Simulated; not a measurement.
# Pb2F2As2, revPBE: a self-consistent calculation at fixed positions

Program: an electronic-structure code (development build), plane waves with its own PAW datasets. The cell is a known structure type with other elements put in, then strained and with its atoms displaced. It was generated, and needn't be a real material.

## Input

Lengths are in Å, energies in eV and positions fractional. Keys for the starting density, mixing and convergence are left out.

```yaml
crystal:
  lattice:
    - [3.907707, -0.008785, 0.001669]
    - [-0.008785, 3.951135, 0.021703]
    - [0.002939, 0.038215, 6.80139]
  atoms:
    - { symbol: Pb, position: [0.015478, 0.504276, 0.189105] }
    - { symbol: Pb, position: [0.497273, 0.999776, 0.801693] }
    - { symbol: F, position: [0.002914, 0.006098, 0.995874] }
    - { symbol: F, position: [0.496481, 0.503644, 0.994966] }
    - { symbol: As, position: [0.013612, 0.50627, 0.654929] }
    - { symbol: As, position: [0.492194, 0.003591, 0.351498] }
kpoints:
  mp_grid: { grid: [5, 5, 3], shift: [0.5, 0.0, 0.5] }
magnetization:
  spin_polarized: false
scf:
  occupations: { method: fermi_dirac }
  lower_state_search: "off"
hamiltonian:
  pseudopotentials: { kind: paw }
  xc: revpbe
basis:
  ecutwfc: 420
```

## Result

- Free energy: -35171.6028 eV per cell, -5861.9338 eV per atom (its zero depends on the PAW datasets)
- Energy extrapolated to zero smearing: -35171.5309 eV per cell
- Valence electrons: 72
- k-points at the start of the run: 38
- Spin: not polarised

Electrons near each atom are the smooth valence density's integral over a sphere (radii in Å: Pb 1.40, F 0.96, As 1.40). The spheres may overlap, only waves up to 11 Å⁻¹ are summed, and the values aren't ionic charges.

| Atom | Electrons |
|---|---|
| Pb 1 | 12.00 |
| Pb 2 | 12.02 |
| F 3 | 6.76 |
| F 4 | 6.76 |
| As 5 | 13.84 |
| As 6 | 13.83 |

Long-wave Fourier components of the smooth valence density, as its integral over the cell times exp(-iG·r), in electrons:

| h k l | d, Å | Re | Im |
|---|---|---|---|
| 0 0 1 | 6.801 | 5.77 | 0.94 |
| 0 1 0 | 3.951 | 0.02 | 0.37 |
| 1 0 0 | 3.908 | -0.08 | -2.87 |
| 0 1 1 | 3.433 | -1.17 | -1.97 |
| 0 0 2 | 3.401 | -8.42 | 0.21 |
| 0 1 -1 | 3.400 | -0.47 | 1.81 |
| 1 0 1 | 3.389 | 0.54 | 2.11 |
| 1 0 -1 | 3.387 | 1.08 | -1.59 |
| 1 -1 0 | 2.784 | -22.2 | 0.47 |
| 1 1 0 | 2.772 | -22.0 | 1.34 |
| 0 1 2 | 2.592 | 0.86 | 24.8 |
| 1 -1 -1 | 2.583 | 16.4 | 0.68 |
| 1 1 1 | 2.575 | 15.7 | -0.56 |
| 1 -1 1 | 2.571 | 15.6 | 0.53 |

This state isn't known to be the ground state.
